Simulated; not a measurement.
# K8Si2S4, a composed functional: a self-consistent calculation at fixed positions

Program: an electronic-structure code (development build), plane waves with its own PAW datasets. The cell is a slab in vacuum. It was generated, and needn't be a real material.

## Input

Lengths are in Å, energies in eV and positions fractional. Keys for the starting density, mixing and convergence are left out.

```yaml
crystal:
  lattice:
    - [5.702436, 0.0, 0.0]
    - [-2.877952, -9.153487, 0.0]
    - [0.0, 0.0, 17.894317]
  atoms:
    - { symbol: K, position: [0.406081, 0.147764, 0.015971] }
    - { symbol: K, position: [0.875225, 0.044959, 0.292964] }
    - { symbol: K, position: [0.757201, 0.820051, 0.082675] }
    - { symbol: K, position: [0.198278, 0.7002, 0.355427] }
    - { symbol: Si, position: [0.322841, 0.907431, 0.18333] }
    - { symbol: Si, position: [0.757593, 0.809925, 0.463262] }
    - { symbol: S, position: [0.401545, 0.153853, 0.210465] }
    - { symbol: S, position: [0.921566, 0.08553, 0.478791] }
    - { symbol: S, position: [0.193307, 0.646857, 0.173826] }
    - { symbol: S, position: [0.599851, 0.545213, 0.423617] }
    - { symbol: K, position: [0.637048, 0.551408, 0.249911] }
    - { symbol: K, position: [0.065994, 0.409395, 0.514089] }
    - { symbol: K, position: [0.05643, 0.345917, 0.141721] }
    - { symbol: K, position: [0.427983, 0.192659, 0.401355] }
kpoints:
  mp_grid: { grid: [4, 2, 1], shift: [0.5, 0.0, 0.0] }
magnetization:
  spin_polarized: false
scf:
  occupations: { method: methfessel_paxton, width: 0.0197 }
  lower_state_search: "off"
hamiltonian:
  pseudopotentials: { kind: paw }
  xc: { exchange: { b88: 0.19, pbe: 0.81 }, correlation: vwn5 }
basis:
  ecutwfc: 420
```

## Result

- Free energy: -17461.5806 eV per cell, -1247.2558 eV per atom (its zero depends on the PAW datasets)
- Energy extrapolated to zero smearing: -17461.5807 eV per cell
- Valence electrons: 104
- k-points at the start of the run: 4
- Spin: not polarised

Electrons near each atom are the smooth valence density's integral over a sphere (radii in Å: K 1.40, Si 1.40, S 1.32). The spheres may overlap, only waves up to 11 Å⁻¹ are summed, and the values aren't ionic charges.

| Atom | Electrons |
|---|---|
| K 1 | 7.81 |
| K 2 | 7.83 |
| K 3 | 7.81 |
| K 4 | 7.83 |
| Si 5 | 3.09 |
| Si 6 | 2.79 |
| S 7 | 5.32 |
| S 8 | 5.22 |
| S 9 | 5.34 |
| S 10 | 5.26 |
| K 11 | 7.84 |
| K 12 | 7.81 |
| K 13 | 7.86 |
| K 14 | 7.83 |

Long-wave Fourier components of the smooth valence density, as its integral over the cell times exp(-iG·r), in electrons:

| h k l | d, Å | Re | Im |
|---|---|---|---|
| 0 0 1 | 17.894 | -11.0 | -59.5 |
| 0 1 0 | 9.153 | 1.09 | -6.10 |
| 0 0 2 | 8.947 | 5.25 | -0.59 |
| 0 1 1 | 8.149 | 10.4 | 2.30 |
| 0 1 -1 | 8.149 | 5.32 | 1.91 |
| 0 1 2 | 6.398 | 2.80 | -6.69 |
| 0 1 -2 | 6.398 | 3.44 | -11.1 |
| 0 0 3 | 5.965 | -11.6 | -12.2 |
| 1 -1 0 | 5.449 | 6.32 | 2.50 |
| 1 0 0 | 5.440 | 0.85 | -3.71 |
| 1 -1 1 | 5.213 | -2.23 | -9.67 |
| 1 -1 -1 | 5.213 | -0.08 | -3.32 |
| 1 0 1 | 5.205 | -8.96 | -0.08 |
| 1 0 -1 | 5.205 | -4.46 | -4.58 |

This state isn't known to be the ground state.
